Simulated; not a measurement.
# Ga3HPd2, r2SCAN: a self-consistent calculation at fixed positions

Program: an electronic-structure code (development build), plane waves with its own PAW datasets. The cell is a known structure type with other elements put in, then strained and with its atoms displaced. It was generated, and needn't be a real material.

## Input

Lengths are in Å, energies in eV and positions fractional. Keys for the starting density, mixing and convergence are left out.

```yaml
crystal:
  lattice:
    - [5.08731, 0.047214, -0.023185]
    - [-2.502767, 4.173867, -0.064938]
    - [-0.018211, -0.069409, 3.931301]
  atoms:
    - { symbol: Ga, position: [0.501682, 0.018392, 0.485707] }
    - { symbol: Ga, position: [0.514634, 0.511524, 0.492944] }
    - { symbol: Ga, position: [0.007978, 0.499429, 0.496171] }
    - { symbol: H, position: [0.984287, 0.990235, 0.03569] }
    - { symbol: Pd, position: [0.358482, 0.688596, 0.007417] }
    - { symbol: Pd, position: [0.668855, 0.333905, 0.017624] }
kpoints:
  mp_grid: { grid: [4, 4, 5], shift: [0.0, 0.0, 0.0] }
magnetization:
  spin_polarized: false
scf:
  occupations: { method: fermi_dirac, width: 0.0799 }
  lower_state_search: "off"
hamiltonian:
  pseudopotentials: { kind: paw }
  xc: r2scan
basis:
  ecutwfc: 500
```

## Result

- Free energy: -25355.4562 eV per cell, -4225.9094 eV per atom (its zero depends on the PAW datasets)
- Energy extrapolated to zero smearing: -25355.4296 eV per cell
- Valence electrons: 76
- k-points at the start of the run: 42
- Spin: not polarised

Electrons near each atom are the smooth valence density's integral over a sphere (radii in Å: Ga 1.40, H 0.66, Pd 1.40). The spheres may overlap, only waves up to 11 Å⁻¹ are summed, and the values aren't ionic charges.

| Atom | Electrons |
|---|---|
| Ga 1 | 12.87 |
| Ga 2 | 12.70 |
| Ga 3 | 12.55 |
| H 4 | 0.46 |
| Pd 5 | 17.78 |
| Pd 6 | 17.81 |

Long-wave Fourier components of the smooth valence density, as its integral over the cell times exp(-iG·r), in electrons:

| h k l | d, Å | Re | Im |
|---|---|---|---|
| 1 0 0 | 4.386 | -26.1 | 2.02 |
| 1 -1 0 | 4.314 | -24.0 | -0.51 |
| 0 1 0 | 4.195 | -22.3 | 0.43 |
| 0 0 1 | 3.929 | -2.36 | -4.01 |
| 1 0 -1 | 2.966 | -4.04 | -1.18 |
| 1 -1 1 | 2.921 | -2.48 | 2.28 |
| 0 1 -1 | 2.920 | 0.30 | 0.70 |
| 1 0 1 | 2.889 | -2.38 | 2.43 |
| 1 -1 -1 | 2.889 | -1.02 | -0.51 |
| 0 1 1 | 2.818 | -0.88 | 1.71 |
| 2 -1 0 | 2.543 | 12.3 | 0.60 |
| 1 1 0 | 2.470 | 11.5 | -2.84 |
| 1 -2 0 | 2.431 | 11.9 | -1.57 |
| 2 0 0 | 2.193 | 16.5 | -1.09 |

This state isn't known to be the ground state.
